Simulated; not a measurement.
# Cl8Li4Au2, a composed functional: a self-consistent calculation at fixed positions

Program: an electronic-structure code (development build), plane waves with its own PAW datasets. The cell is a known structure type with other elements put in, then strained and with its atoms displaced. It was generated, and needn't be a real material.

## Input

Lengths are in Å, energies in eV and positions fractional. Keys for the starting density, mixing and convergence are left out.

```yaml
crystal:
  lattice:
    - [-0.083562, 5.217383, 5.240794]
    - [4.973518, -0.073803, 5.231035]
    - [4.826383, 5.06049, 0.073331]
  atoms:
    - { symbol: Cl, position: [0.253968, 0.233356, 0.257759] }
    - { symbol: Cl, position: [0.224434, 0.73019, 0.789134] }
    - { symbol: Cl, position: [0.255378, 0.254029, 0.720727] }
    - { symbol: Cl, position: [0.769824, 0.241473, 0.743951] }
    - { symbol: Cl, position: [0.765312, 0.314848, 0.195641] }
    - { symbol: Cl, position: [0.736544, 0.742222, 0.706612] }
    - { symbol: Cl, position: [0.265467, 0.752149, 0.244237] }
    - { symbol: Cl, position: [0.756951, 0.763874, 0.238604] }
    - { symbol: Li, position: [0.479002, 0.440301, 0.513958] }
    - { symbol: Li, position: [0.97884, 0.508397, 0.475456] }
    - { symbol: Li, position: [0.504771, 0.550756, 0.972172] }
    - { symbol: Li, position: [0.479992, 0.010311, 0.501943] }
    - { symbol: Au, position: [0.122435, 0.112106, 0.192493] }
    - { symbol: Au, position: [0.878605, 0.880514, 0.865837] }
kpoints:
  mp_grid: { grid: [3, 3, 3], shift: [0.5, 0.5, 0.5] }
magnetization:
  spin_polarized: false
scf:
  occupations: { method: fermi_dirac, width: 0.0225 }
  lower_state_search: "off"
hamiltonian:
  pseudopotentials: { kind: paw }
  xc: { exchange: { slater: 0.55, rpbe: 0.45 }, correlation: lyp }
basis:
  ecutwfc: 420
```

## Result

- Free energy: -35108.0272 eV per cell, -2507.7162 eV per atom (its zero depends on the PAW datasets)
- Energy extrapolated to zero smearing: -35108.0147 eV per cell
- Valence electrons: 106
- k-points at the start of the run: 14
- Spin: not polarised

Electrons near each atom are the smooth valence density's integral over a sphere (radii in Å: Cl 1.28, Li 1.40, Au 1.40). The spheres may overlap, only waves up to 11 Å⁻¹ are summed, and the values aren't ionic charges.

| Atom | Electrons |
|---|---|
| Cl 1 | 6.95 |
| Cl 2 | 6.46 |
| Cl 3 | 6.26 |
| Cl 4 | 6.39 |
| Cl 5 | 6.30 |
| Cl 6 | 6.27 |
| Cl 7 | 6.38 |
| Cl 8 | 6.40 |
| Li 9 | 2.97 |
| Li 10 | 2.88 |
| Li 11 | 2.95 |
| Li 12 | 2.85 |
| Au 13 | 18.60 |
| Au 14 | 18.41 |

Long-wave Fourier components of the smooth valence density, as its integral over the cell times exp(-iG·r), in electrons:

| h k l | d, Å | Re | Im |
|---|---|---|---|
| 1 0 0 | 5.986 | 20.0 | -0.30 |
| 0 1 0 | 5.975 | 18.0 | 0.80 |
| 1 1 1 | 5.853 | -19.5 | 4.01 |
| 0 0 1 | 5.744 | 12.6 | -2.75 |
| 1 1 0 | 5.198 | 1.06 | -2.22 |
| 1 0 1 | 5.171 | -6.52 | 1.80 |
| 0 1 1 | 4.938 | -5.37 | 2.72 |
| 2 1 1 | 3.697 | -27.3 | 9.82 |
| 1 -1 0 | 3.656 | 27.0 | -2.04 |
| 0 1 -1 | 3.636 | 23.4 | 6.95 |
| 1 2 1 | 3.604 | -26.1 | 9.86 |
| 1 0 -1 | 3.557 | 25.6 | 5.35 |
| 1 1 2 | 3.492 | -23.3 | 12.3 |
| 2 0 1 | 3.158 | -21.4 | 2.83 |

This state isn't known to be the ground state.
